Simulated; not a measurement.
# Cl4OsAl4Li2Pd2, a composed functional: a self-consistent calculation at fixed positions

Program: an electronic-structure code (development build), plane waves with its own PAW datasets. The cell is a stack of two films. It was generated, and needn't be a real material.

## Input

Lengths are in Å, energies in eV and positions fractional. Keys for the starting density, mixing and convergence are left out.

```yaml
crystal:
  lattice:
    - [3.997911, 0.03813, -0.054714]
    - [0.0574, 6.024888, 0.10069]
    - [-0.147051, 0.17977, 10.953591]
  atoms:
    - { symbol: Cl, position: [0.466591, 0.196243, 0.199104] }
    - { symbol: Cl, position: [0.480748, 0.781332, 0.023957] }
    - { symbol: Os, position: [0.978644, 0.987789, 0.111695] }
    - { symbol: Cl, position: [0.982306, 0.707337, 0.278406] }
    - { symbol: Cl, position: [0.959408, 0.304416, 0.459721] }
    - { symbol: Al, position: [0.240455, 0.011398, 0.610985] }
    - { symbol: Al, position: [0.74781, 0.529779, 0.854225] }
    - { symbol: Al, position: [0.256268, 0.529746, 0.604371] }
    - { symbol: Al, position: [0.711624, 0.059345, 0.843577] }
    - { symbol: Li, position: [0.745041, 0.770366, 0.604506] }
    - { symbol: Li, position: [0.260774, 0.287826, 0.852927] }
    - { symbol: Pd, position: [0.743932, 0.283784, 0.614865] }
    - { symbol: Pd, position: [0.217924, 0.761961, 0.842481] }
kpoints:
  mp_grid: { grid: [5, 3, 2], shift: [0.5, 0.5, 0.5] }
magnetization:
  spin_polarized: false
scf:
  occupations: { method: cold, width: 0.0225 }
  lower_state_search: "off"
hamiltonian:
  pseudopotentials: { kind: paw }
  xc: { exchange: slater, correlation: lda }
basis:
  ecutwfc: 420
```

## Result

- Free energy: -31436.8657 eV per cell, -2418.2204 eV per atom (its zero depends on the PAW datasets)
- Energy extrapolated to zero smearing: -31436.8655 eV per cell
- Valence electrons: 98
- k-points at the start of the run: 15
- Spin: not polarised

Electrons near each atom are the smooth valence density's integral over a sphere (radii in Å: Cl 1.28, Os 1.40, Al 1.40, Li 1.40, Pd 1.40). The spheres may overlap, only waves up to 11 Å⁻¹ are summed, and the values aren't ionic charges.

| Atom | Electrons |
|---|---|
| Cl 1 | 6.08 |
| Cl 2 | 6.34 |
| Os 3 | 14.44 |
| Cl 4 | 6.11 |
| Cl 5 | 6.73 |
| Al 6 | 2.04 |
| Al 7 | 2.17 |
| Al 8 | 2.17 |
| Al 9 | 2.03 |
| Li 10 | 2.96 |
| Li 11 | 3.02 |
| Pd 12 | 18.05 |
| Pd 13 | 17.60 |

Long-wave Fourier components of the smooth valence density, as its integral over the cell times exp(-iG·r), in electrons:

| h k l | d, Å | Re | Im |
|---|---|---|---|
| 0 0 1 | 10.946 | 7.59 | 12.1 |
| 0 1 0 | 6.022 | 10.6 | 1.71 |
| 0 0 2 | 5.473 | -2.38 | -14.6 |
| 0 1 1 | 5.352 | 14.3 | 15.0 |
| 0 1 -1 | 5.203 | 17.7 | 34.2 |
| 0 1 2 | 4.119 | -21.4 | -17.0 |
| 1 0 0 | 3.996 | 13.0 | 1.91 |
| 0 1 -2 | 3.984 | 22.3 | 4.26 |
| 1 0 -1 | 3.788 | -3.56 | -12.4 |
| 1 0 1 | 3.721 | 2.38 | -24.4 |
| 0 0 3 | 3.649 | -13.6 | 10.2 |
| 1 1 0 | 3.360 | 26.9 | 1.66 |
| 1 -1 0 | 3.300 | -15.2 | -6.31 |
| 1 0 -2 | 3.271 | -25.0 | 8.08 |

This state isn't known to be the ground state.
